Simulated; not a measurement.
# Li2Au2Sn2, a composed functional: a self-consistent calculation at fixed positions

Program: an electronic-structure code (development build), plane waves with its own PAW datasets. The cell matches entry 7209391 of the Crystallography Open Database, at 1.028 times its volume per atom.

## Input

Lengths are in Å, energies in eV and positions fractional. Keys for the starting density, mixing and convergence are left out.

```yaml
crystal:
  lattice:
    - [2.357105, 4.082625, 0.0]
    - [-2.357105, 4.082625, 0.0]
    - [0.0, 0.0, 6.093108]
  atoms:
    - { symbol: Li, position: [0.0, 0.0, 0.0] }
    - { symbol: Li, position: [0.0, 0.0, 0.5] }
    - { symbol: Au, position: [0.3333, 0.3334, 0.25] }
    - { symbol: Au, position: [0.6666, 0.6667, 0.75] }
    - { symbol: Sn, position: [0.6667, 0.6666, 0.25] }
    - { symbol: Sn, position: [0.3334, 0.3333, 0.75] }
kpoints:
  mp_grid: { grid: [5, 5, 3], shift: [0.0, 0.0, 0.0] }
magnetization:
  spin_polarized: false
scf:
  occupations: { method: fermi_dirac }
  lower_state_search: "off"
hamiltonian:
  pseudopotentials: { kind: paw }
  xc: { exchange: { rpbe: 0.36, b88: 0.64 }, correlation: pbe }
basis:
  ecutwfc: 420
```

## Result

- Free energy: -38854.6730 eV per cell, -6475.7788 eV per atom (its zero depends on the PAW datasets)
- Energy extrapolated to zero smearing: -38854.6440 eV per cell
- Valence electrons: 72
- k-points at the start of the run: 18
- Spin: not polarised

Electrons near each atom are the smooth valence density's integral over a sphere (radii in Å: Li 1.40, Au 1.40, Sn 1.40). The spheres may overlap, only waves up to 11 Å⁻¹ are summed, and the values aren't ionic charges.

| Atom | Electrons |
|---|---|
| Li 1 | 2.58 |
| Li 2 | 2.58 |
| Au 3 | 17.92 |
| Au 4 | 17.92 |
| Sn 5 | 12.29 |
| Sn 6 | 12.29 |

Long-wave Fourier components of the smooth valence density, as its integral over the cell times exp(-iG·r), in electrons:

| h k l | d, Å | Re | Im |
|---|---|---|---|
| 0 1 0 | 4.083 | -20.3 | 0.00 |
| 1 0 0 | 4.083 | -20.3 | 0.00 |
| 1 1 0 | 4.083 | -20.3 | 0.00 |
| 0 1 1 | 3.392 | -6.85 | 0.01 |
| 0 1 -1 | 3.392 | 6.85 | -0.01 |
| 1 0 1 | 3.392 | -6.85 | -0.01 |
| 1 0 -1 | 3.392 | 6.85 | 0.01 |
| 1 1 1 | 3.392 | 6.85 | 0.00 |
| 1 1 -1 | 3.392 | -6.85 | 0.00 |
| 0 0 2 | 3.047 | -36.6 | 0.00 |
| 0 1 2 | 2.442 | 19.3 | 0.00 |
| 0 1 -2 | 2.442 | 19.3 | 0.00 |
| 1 0 2 | 2.442 | 19.3 | 0.00 |
| 1 0 -2 | 2.442 | 19.3 | 0.00 |

This state isn't known to be the ground state.
